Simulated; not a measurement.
# Ag2Y2Sb4, PBE: a self-consistent calculation at fixed positions

Program: an electronic-structure code (development build), plane waves with its own PAW datasets. The cell is a known structure type with other elements put in, then strained and with its atoms displaced. It was generated, and needn't be a real material.

## Input

Lengths are in Å, energies in eV and positions fractional. Keys for the starting density, mixing and convergence are left out.

```yaml
crystal:
  lattice:
    - [4.194692, -0.054407, -0.016558]
    - [-0.054407, 4.230466, -0.042527]
    - [-0.040976, -0.10524, 10.793073]
  atoms:
    - { symbol: Ag, position: [0.73365, 0.292552, 0.014554] }
    - { symbol: Ag, position: [0.252703, 0.763988, 0.988678] }
    - { symbol: "Y", position: [0.2766, 0.285228, 0.762167] }
    - { symbol: "Y", position: [0.78832, 0.786469, 0.224843] }
    - { symbol: Sb, position: [0.20378, 0.214278, 0.324888] }
    - { symbol: Sb, position: [0.712133, 0.729068, 0.668052] }
    - { symbol: Sb, position: [0.741615, 0.237566, 0.498252] }
    - { symbol: Sb, position: [0.215291, 0.778323, 0.514238] }
kpoints:
  mp_grid: { grid: [4, 4, 2], shift: [0.5, 0.5, 0.0] }
magnetization:
  spin_polarized: false
scf:
  occupations: { method: fermi_dirac }
  lower_state_search: "off"
hamiltonian:
  pseudopotentials: { kind: paw }
  xc: pbe
basis:
  ecutwfc: 420
```

## Result

- Free energy: -48812.6806 eV per cell, -6101.5851 eV per atom (its zero depends on the PAW datasets)
- Energy extrapolated to zero smearing: -48812.5913 eV per cell
- Valence electrons: 120
- k-points at the start of the run: 16
- Spin: not polarised

Electrons near each atom are the smooth valence density's integral over a sphere (radii in Å: Ag 1.40, Y 1.40, Sb 1.40). The spheres may overlap, only waves up to 11 Å⁻¹ are summed, and the values aren't ionic charges.

| Atom | Electrons |
|---|---|
| Ag 1 | 17.98 |
| Ag 2 | 17.98 |
| Y 3 | 8.90 |
| Y 4 | 8.91 |
| Sb 5 | 13.43 |
| Sb 6 | 13.49 |
| Sb 7 | 13.40 |
| Sb 8 | 13.43 |

Long-wave Fourier components of the smooth valence density, as its integral over the cell times exp(-iG·r), in electrons:

| h k l | d, Å | Re | Im |
|---|---|---|---|
| 0 0 1 | 10.791 | -2.97 | 0.54 |
| 0 0 2 | 5.396 | 27.3 | -4.55 |
| 0 1 0 | 4.229 | 1.24 | 0.48 |
| 1 0 0 | 4.194 | 1.10 | 0.17 |
| 0 1 -1 | 3.964 | 3.38 | 6.57 |
| 1 0 -1 | 3.920 | -1.76 | 7.10 |
| 0 1 1 | 3.911 | -14.6 | -5.06 |
| 1 0 1 | 3.898 | -5.23 | -7.67 |
| 0 0 3 | 3.597 | 23.5 | 2.37 |
| 0 1 -2 | 3.361 | -16.5 | -1.70 |
| 1 0 -2 | 3.324 | -21.4 | -2.35 |
| 1 0 2 | 3.298 | 19.5 | 4.57 |
| 0 1 2 | 3.297 | 15.2 | 3.86 |
| 1 -1 0 | 3.017 | -13.3 | -6.92 |

This state isn't known to be the ground state.
